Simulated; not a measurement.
# Ir3P, LDA with spin-orbit coupling: a self-consistent calculation at fixed positions

Program: an electronic-structure code (development build), plane waves with its own PAW datasets. The cell is a known structure type with other elements put in, then strained and with its atoms displaced. It was generated, and needn't be a real material.

## Input

Lengths are in Å, energies in eV and positions fractional. Keys for the starting density, mixing and convergence are left out.

```yaml
crystal:
  lattice:
    - [3.837739, -0.041016, -0.00468]
    - [-0.041016, 3.905161, -0.012403]
    - [-0.00468, -0.012403, 3.991138]
  atoms:
    - { symbol: Ir, position: [0.9875, 0.506162, 0.475153] }
    - { symbol: Ir, position: [0.547818, 0.997544, 0.537657] }
    - { symbol: Ir, position: [0.463743, 0.510063, 0.063213] }
    - { symbol: P, position: [0.994998, 0.978653, 0.998687] }
kpoints:
  mp_grid: { grid: [5, 5, 5], shift: [0.5, 0.0, 0.5] }
magnetization:
  noncollinear: true
  spin_orbit: true
scf:
  occupations: { method: fermi_dirac }
hamiltonian:
  pseudopotentials: { kind: paw_fr }
  xc: lda
basis:
  ecutwfc: 420
```

## Result

- Free energy: -35806.5888 eV per cell, -8951.6472 eV per atom (its zero depends on the PAW datasets)
- Energy extrapolated to zero smearing: -35806.5510 eV per cell
- Valence electrons: 56
- k-points at the start of the run: 63
- Spin: spinor wavefunctions, with every site's spin moment under 0.01 μB

Electrons near each atom are the smooth valence density's integral over a sphere (radii in Å: Ir 1.40, P 1.39). The spheres may overlap, only waves up to 11 Å⁻¹ are summed, and the values aren't ionic charges.

| Atom | Electrons |
|---|---|
| Ir 1 | 16.17 |
| Ir 2 | 16.07 |
| Ir 3 | 16.11 |
| P 4 | 4.56 |

Long-wave Fourier components of the smooth valence density, as its integral over the cell times exp(-iG·r), in electrons:

| h k l | d, Å | Re | Im |
|---|---|---|---|
| 0 0 1 | 3.991 | -10.1 | -3.80 |
| 0 1 0 | 3.904 | -9.56 | 1.79 |
| 1 0 0 | 3.837 | -8.69 | 1.89 |
| 0 1 -1 | 2.800 | -7.20 | -6.99 |
| 0 1 1 | 2.782 | -6.65 | 7.41 |
| 1 0 -1 | 2.769 | -6.02 | -5.22 |
| 1 -1 0 | 2.766 | -7.62 | 4.27 |
| 1 0 1 | 2.763 | -8.63 | -5.21 |
| 1 1 0 | 2.708 | -7.37 | 3.84 |
| 1 -1 1 | 2.276 | 20.4 | -2.60 |
| 1 -1 -1 | 2.271 | 20.0 | 3.56 |
| 1 1 -1 | 2.247 | 20.2 | 2.63 |
| 1 1 1 | 2.235 | 19.8 | -3.56 |
| 0 0 2 | 1.996 | 14.6 | -4.89 |

This state isn't known to be the ground state.
